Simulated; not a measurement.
# Sb4Te4Se2, PBE: a self-consistent calculation at fixed positions

Program: an electronic-structure code (development build), plane waves with its own PAW datasets. The cell is strained, with displaced atoms. It was generated, and needn't be a real material.

## Input

Lengths are in Å, energies in eV and positions fractional. Keys for the starting density, mixing and convergence are left out.

```yaml
crystal:
  lattice:
    - [6.647281, 3.664262, 0.06822]
    - [-2.167847, 3.581273, 0.010857]
    - [0.044384, -2.332018, 9.871944]
  atoms:
    - { symbol: Sb, position: [0.204524, 0.556843, 0.162907] }
    - { symbol: Sb, position: [0.668921, 0.08248, 0.195318] }
    - { symbol: Sb, position: [0.34196, 0.89172, 0.833697] }
    - { symbol: Sb, position: [0.792782, 0.328133, 0.790142] }
    - { symbol: Te, position: [0.361685, 0.253753, 0.386369] }
    - { symbol: Te, position: [0.929683, 0.671541, 0.369021] }
    - { symbol: Te, position: [0.097561, 0.266563, 0.64812] }
    - { symbol: Te, position: [0.621819, 0.820469, 0.622786] }
    - { symbol: Se, position: [0.000681, 0.944566, 0.021411] }
    - { symbol: Se, position: [0.470921, 0.545548, 0.019562] }
kpoints:
  mp_grid: { grid: [3, 5, 2], shift: [0.5, 0.0, 0.5] }
magnetization:
  spin_polarized: false
scf:
  occupations: { method: fermi_dirac }
  lower_state_search: "off"
hamiltonian:
  pseudopotentials: { kind: paw }
  xc: pbe
basis:
  ecutwfc: 420
```

## Result

- Free energy: -64795.8605 eV per cell, -6479.5861 eV per atom (its zero depends on the PAW datasets)
- Energy extrapolated to zero smearing: -64795.8369 eV per cell
- Valence electrons: 156
- k-points at the start of the run: 15
- Spin: not polarised

Electrons near each atom are the smooth valence density's integral over a sphere (radii in Å: Sb 1.40, Te 1.40, Se 1.40). The spheres may overlap, only waves up to 11 Å⁻¹ are summed, and the values aren't ionic charges.

| Atom | Electrons |
|---|---|
| Sb 1 | 12.95 |
| Sb 2 | 12.81 |
| Sb 3 | 12.86 |
| Sb 4 | 13.00 |
| Te 5 | 14.00 |
| Te 6 | 13.95 |
| Te 7 | 13.99 |
| Te 8 | 14.06 |
| Se 9 | 14.85 |
| Se 10 | 15.04 |

Long-wave Fourier components of the smooth valence density, as the integral over the cell of the density times exp(-iG·r), in electrons:

| h k l | d, Å | Re | Im |
|---|---|---|---|
| 0 0 1 | 9.887 | 11.6 | -1.79 |
| 1 0 0 | 7.540 | -1.06 | -5.39 |
| 1 0 -1 | 6.336 | 1.89 | -4.41 |
| 1 0 1 | 5.704 | -9.55 | -6.90 |
| 0 0 2 | 4.944 | -7.03 | -8.44 |
| 1 0 -2 | 4.357 | -6.32 | -8.04 |
| 0 1 0 | 4.097 | 0.34 | 1.21 |
| 0 1 -1 | 4.088 | -2.71 | 1.51 |
| 1 0 2 | 3.943 | 2.85 | -9.93 |
| 2 0 0 | 3.770 | 5.99 | 2.67 |
| 1 -1 0 | 3.696 | 4.54 | 11.4 |
| 2 0 -1 | 3.657 | 3.28 | 7.79 |
| 1 -1 1 | 3.618 | -13.3 | -1.30 |
| 1 1 -1 | 3.569 | -2.94 | -0.69 |

This state isn't known to be the ground state.
